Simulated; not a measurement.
# Br6Au2Rb2, a composed functional: a self-consistent calculation at fixed positions

Program: an electronic-structure code (development build), plane waves with its own PAW datasets. The cell matches entry 1510367 of the Crystallography Open Database, at 1.009 times its volume per atom.

## Input

Lengths are in Å, energies in eV and positions fractional. Keys for the starting density, mixing and convergence are left out.

```yaml
crystal:
  lattice:
    - [0.0, 7.264304, 0.0]
    - [3.176797, -3.632152, 5.51366]
    - [5.368263, 3.632152, -5.51366]
  atoms:
    - { symbol: Br, position: [0.2923, 0.2137, 0.6291] }
    - { symbol: Br, position: [0.7077, 0.7863, 0.3709] }
    - { symbol: Au, position: [0.0, 0.0, 0.0] }
    - { symbol: Rb, position: [0.7662, 0.278, 0.7456] }
    - { symbol: Rb, position: [0.2338, 0.722, 0.2544] }
    - { symbol: Au, position: [0.5, 0.5, 0.5] }
    - { symbol: Br, position: [0.2797, 0.2502, 0.1638] }
    - { symbol: Br, position: [0.1933, 0.7498, 0.8362] }
    - { symbol: Br, position: [0.7203, 0.7498, 0.8362] }
    - { symbol: Br, position: [0.8067, 0.2502, 0.1638] }
kpoints:
  mp_grid: { grid: [3, 3, 3], shift: [0.0, 0.5, 0.5] }
magnetization:
  spin_polarized: false
scf:
  occupations: { method: cold, width: 0.0142 }
  lower_state_search: "off"
hamiltonian:
  pseudopotentials: { kind: paw }
  xc: { exchange: { rpbe: 0.61, slater: 0.39 }, correlation: pbesol }
basis:
  ecutwfc: 420
```

## Result

- Free energy: -48969.7835 eV per cell, -4896.9784 eV per atom (its zero depends on the PAW datasets)
- Energy extrapolated to zero smearing: -48969.7835 eV per cell
- Valence electrons: 98
- k-points at the start of the run: 10
- Spin: not polarised

Electrons near each atom are the smooth valence density's integral over a sphere (radii in Å: Br 1.40, Au 1.40, Rb 1.40). The spheres may overlap, only waves up to 11 Å⁻¹ are summed, and the values aren't ionic charges.

| Atom | Electrons |
|---|---|
| Br 1 | 6.22 |
| Br 2 | 6.22 |
| Au 3 | 17.94 |
| Rb 4 | 7.44 |
| Rb 5 | 7.44 |
| Au 6 | 18.01 |
| Br 7 | 6.09 |
| Br 8 | 6.09 |
| Br 9 | 6.09 |
| Br 10 | 6.09 |

Long-wave Fourier components of the smooth valence density, as its integral over the cell times exp(-iG·r), in electrons:

| h k l | d, Å | Re | Im |
|---|---|---|---|
| 0 0 1 | 7.404 | 3.66 | 0.00 |
| 1 0 0 | 6.066 | 0.18 | 0.00 |
| 1 -1 1 | 6.066 | 0.18 | 0.00 |
| 0 1 -1 | 5.514 | 28.2 | 0.00 |
| 1 0 1 | 5.489 | 28.9 | 0.00 |
| 1 -1 0 | 5.489 | 28.9 | 0.00 |
| 0 1 1 | 4.191 | 30.0 | 0.00 |
| 1 0 -1 | 4.165 | 36.9 | 0.00 |
| 1 -1 2 | 4.165 | 36.9 | 0.00 |
| 0 0 2 | 3.702 | 9.10 | 0.00 |
| 1 1 0 | 3.663 | 28.6 | 0.00 |
| 1 -2 1 | 3.663 | 28.6 | 0.00 |
| 0 1 -2 | 3.637 | 23.0 | 0.00 |
| 1 0 2 | 3.635 | -8.86 | 0.00 |

This state isn't known to be the ground state.
